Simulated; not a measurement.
# Ge2MnGa2, PBE with spin-orbit coupling: a self-consistent calculation at fixed positions

Program: an electronic-structure code (development build), plane waves with its own PAW datasets. The cell is a known structure type with other elements put in, then strained and with its atoms displaced. It was generated, and needn't be a real material.

## Input

Lengths are in Å, energies in eV and positions fractional. Keys for the starting density, mixing and convergence are left out.

```yaml
crystal:
  lattice:
    - [0.020105, 3.972778, 0.00429]
    - [3.981576, 0.020105, 0.009511]
    - [1.985554, 1.989546, -6.518428]
  atoms:
    - { symbol: Ge, position: [0.337408, 0.398098, 0.294203] }
    - { symbol: Ge, position: [0.661555, 0.688471, 0.71315] }
    - { symbol: Mn, position: [0.972157, 0.057388, 0.923737] }
    - { symbol: Ga, position: [0.75737, 0.287456, 0.50812] }
    - { symbol: Ga, position: [0.288363, 0.75032, 0.497252] }
kpoints:
  mp_grid: { grid: [5, 5, 3], shift: [0.5, 0.0, 0.5] }
magnetization:
  noncollinear: true
  spin_orbit: true
scf:
  occupations: { method: fermi_dirac, width: 0.0677 }
hamiltonian:
  pseudopotentials: { kind: paw_fr }
  xc: pbe
basis:
  ecutwfc: 420
```

## Result

- Free energy: -20048.8317 eV per cell, -4009.7663 eV per atom (its zero depends on the PAW datasets)
- Energy extrapolated to zero smearing: -20048.7564 eV per cell
- Valence electrons: 69
- k-points at the start of the run: 38
- Spin: spinor wavefunctions, with every site's spin moment under 0.01 μB

Electrons near each atom are the smooth valence density's integral over a sphere (radii in Å: Ge 1.40, Mn 1.40, Ga 1.40). The spheres may overlap, only waves up to 11 Å⁻¹ are summed, and the values aren't ionic charges.

| Atom | Electrons |
|---|---|
| Ge 1 | 13.09 |
| Ge 2 | 13.10 |
| Mn 3 | 13.75 |
| Ga 4 | 12.39 |
| Ga 5 | 12.42 |

Long-wave Fourier components of the smooth valence density, as its integral over the cell times exp(-iG·r), in electrons:

| h k l | d, Å | Re | Im |
|---|---|---|---|
| 0 0 1 | 6.525 | -17.9 | 6.86 |
| 0 1 0 | 3.813 | -4.27 | -0.28 |
| 0 1 1 | 3.803 | 1.88 | 4.89 |
| 1 0 0 | 3.803 | -1.89 | 2.30 |
| 1 0 1 | 3.798 | -4.58 | 7.28 |
| 0 0 2 | 3.263 | 7.45 | 9.12 |
| 0 1 -1 | 2.944 | 25.3 | -12.1 |
| 1 0 -1 | 2.937 | 30.3 | -2.89 |
| 1 0 2 | 2.930 | 20.4 | 8.67 |
| 0 1 2 | 2.930 | 21.8 | 0.79 |
| 1 1 1 | 2.826 | 10.5 | 2.42 |
| 1 -1 0 | 2.798 | 9.20 | 10.5 |
| 1 1 0 | 2.598 | 19.3 | -4.43 |
| 1 1 2 | 2.589 | 20.0 | 2.61 |

A later search on this cell and these settings reached a state 505 meV per atom lower, so the state above isn't the ground state.
